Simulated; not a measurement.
# Cs2AgAuCl6, r2SCAN: a self-consistent calculation at fixed positions

Program: an electronic-structure code (development build), plane waves with its own PAW datasets. The cell is a slab in vacuum. It was generated, and needn't be a real material.

## Input

Lengths are in Å, energies in eV and positions fractional. Keys for the starting density, mixing and convergence are left out.

```yaml
crystal:
  lattice:
    - [7.487757, 0.0, 0.0]
    - [-0.012678, 7.565653, 0.0]
    - [0.0, 0.0, 15.746836]
  atoms:
    - { symbol: Cs, position: [0.112917, 0.365384, 0.083866] }
    - { symbol: Cs, position: [0.602995, 0.866341, 0.082654] }
    - { symbol: Ag, position: [0.097915, 0.888812, 0.247932] }
    - { symbol: Au, position: [0.614132, 0.389879, 0.253387] }
    - { symbol: Cl, position: [0.845316, 0.605537, 0.253596] }
    - { symbol: Cl, position: [0.350358, 0.615451, 0.252709] }
    - { symbol: Cl, position: [0.378197, 0.141969, 0.251278] }
    - { symbol: Cl, position: [0.84336, 0.164097, 0.251267] }
    - { symbol: Cl, position: [0.118693, 0.887428, 0.087902] }
    - { symbol: Cl, position: [0.639208, 0.371757, 0.103862] }
kpoints:
  mp_grid: { grid: [3, 3, 1], shift: [0.5, 0.0, 0.0] }
magnetization:
  spin_polarized: false
scf:
  occupations: { method: fermi_dirac }
  lower_state_search: "off"
hamiltonian:
  pseudopotentials: { kind: paw }
  xc: r2scan
basis:
  ecutwfc: 500
```

## Result

- Free energy: -38650.6010 eV per cell, -3865.0601 eV per atom (its zero depends on the PAW datasets)
- Energy extrapolated to zero smearing: -38650.5249 eV per cell
- Valence electrons: 98
- k-points at the start of the run: 5
- Spin: not polarised

Electrons near each atom are the smooth valence density's integral over a sphere (radii in Å: Cs 1.40, Ag 1.40, Au 1.40, Cl 1.28). The spheres may overlap, only waves up to 11 Å⁻¹ are summed, and the values aren't ionic charges.

| Atom | Electrons |
|---|---|
| Cs 1 | 6.67 |
| Cs 2 | 6.66 |
| Ag 3 | 17.77 |
| Au 4 | 17.73 |
| Cl 5 | 6.19 |
| Cl 6 | 6.13 |
| Cl 7 | 6.14 |
| Cl 8 | 6.18 |
| Cl 9 | 6.20 |
| Cl 10 | 6.26 |

Long-wave Fourier components of the smooth valence density, as the integral over the cell of the density times exp(-iG·r), in electrons:

| h k l | d, Å | Re | Im |
|---|---|---|---|
| 0 0 1 | 15.747 | 25.4 | -81.1 |
| 0 0 2 | 7.873 | -48.7 | -23.9 |
| 0 1 0 | 7.566 | -1.93 | -2.53 |
| 1 0 0 | 7.488 | 0.36 | 2.41 |
| 0 1 1 | 6.819 | -1.34 | 2.65 |
| 0 1 -1 | 6.819 | 3.89 | -2.26 |
| 1 0 1 | 6.762 | 3.59 | -0.45 |
| 1 0 -1 | 6.762 | -1.63 | -0.57 |
| 0 1 2 | 5.455 | 2.88 | 1.15 |
| 0 1 -2 | 5.455 | 3.13 | 3.53 |
| 1 0 2 | 5.426 | 0.26 | -3.54 |
| 1 0 -2 | 5.426 | 0.87 | -1.66 |
| 1 -1 0 | 5.326 | 4.01 | -31.4 |
| 1 1 0 | 5.317 | 31.9 | -1.70 |

This state isn't known to be the ground state.
